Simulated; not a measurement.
# SH, PBE0: a self-consistent calculation at fixed positions

Program: an electronic-structure code (development build), plane waves with its own PAW datasets. The system is an isolated atom, molecule or cluster in a periodic box.

## Input

Lengths are in Å, energies in eV and positions fractional. Keys for the starting density, mixing and convergence are left out.

```yaml
crystal:
  lattice:
    - [10.642468, 0.0, 0.0]
    - [0.0, 11.370708, 0.0]
    - [0.0, 0.0, 11.850461]
  atoms:
    - { symbol: S, position: [0.504279171, 0.524806055, 0.446889688], spin: 1.0 }
    - { symbol: H, position: [0.495720829, 0.475193945, 0.553110312] }
kpoints:
  mp_grid: { grid: [1, 1, 1], shift: [0, 0, 0] }
magnetization:
  spin_polarized: true
scf:
  occupations: { method: fermi_dirac }
hamiltonian:
  pseudopotentials: { kind: paw }
  xc: pbe0
basis:
  ecutwfc: 420
```

## Result

- Free energy: -917.2471 eV per cell, -458.6236 eV per atom (its zero depends on the PAW datasets)
- Energy extrapolated to zero smearing: -917.2471 eV per cell
- Valence electrons: 7
- k-points at the start of the run: 1
- Spin: collinear
- Total spin moment of the cell: about 1.0 μB

Electrons near each atom are the smooth valence density's integral over a sphere (radii in Å: S 1.32, H 0.66). The spheres may overlap, only waves up to 11 Å⁻¹ are summed, and the values aren't ionic charges. The spin moments are the program's own, from other spheres that don't overlap.

| Atom | Electrons | Spin moment, μB |
|---|---|---|
| S 1 | 5.13 | 0.14 |
| H 2 | 0.72 | -0.01 |

Long-wave Fourier components of the smooth valence density, as its integral over the cell times exp(-iG·r), in electrons:

| h k l | d, Å | Re | Im |
|---|---|---|---|
| 0 0 1 | 11.851 | -6.28 | -1.61 |
| 0 1 0 | 11.371 | -6.48 | 0.75 |
| 1 0 0 | 10.643 | -6.57 | 0.13 |
| 0 1 1 | 8.205 | 6.08 | 0.80 |
| 0 1 -1 | 8.205 | 5.55 | -2.16 |
| 1 0 1 | 7.918 | 5.95 | 1.38 |
| 1 0 -1 | 7.918 | 5.85 | -1.61 |
| 1 1 0 | 7.770 | 6.06 | -0.82 |
| 1 -1 0 | 7.770 | 6.12 | 0.58 |
| 1 1 1 | 6.498 | -5.74 | -0.63 |
| 1 1 -1 | 6.498 | -5.14 | 2.11 |
| 1 -1 1 | 6.498 | -5.30 | -1.91 |
| 1 -1 -1 | 6.498 | -5.70 | 0.85 |
| 0 0 2 | 5.925 | 4.48 | 2.53 |

This state isn't known to be the ground state.
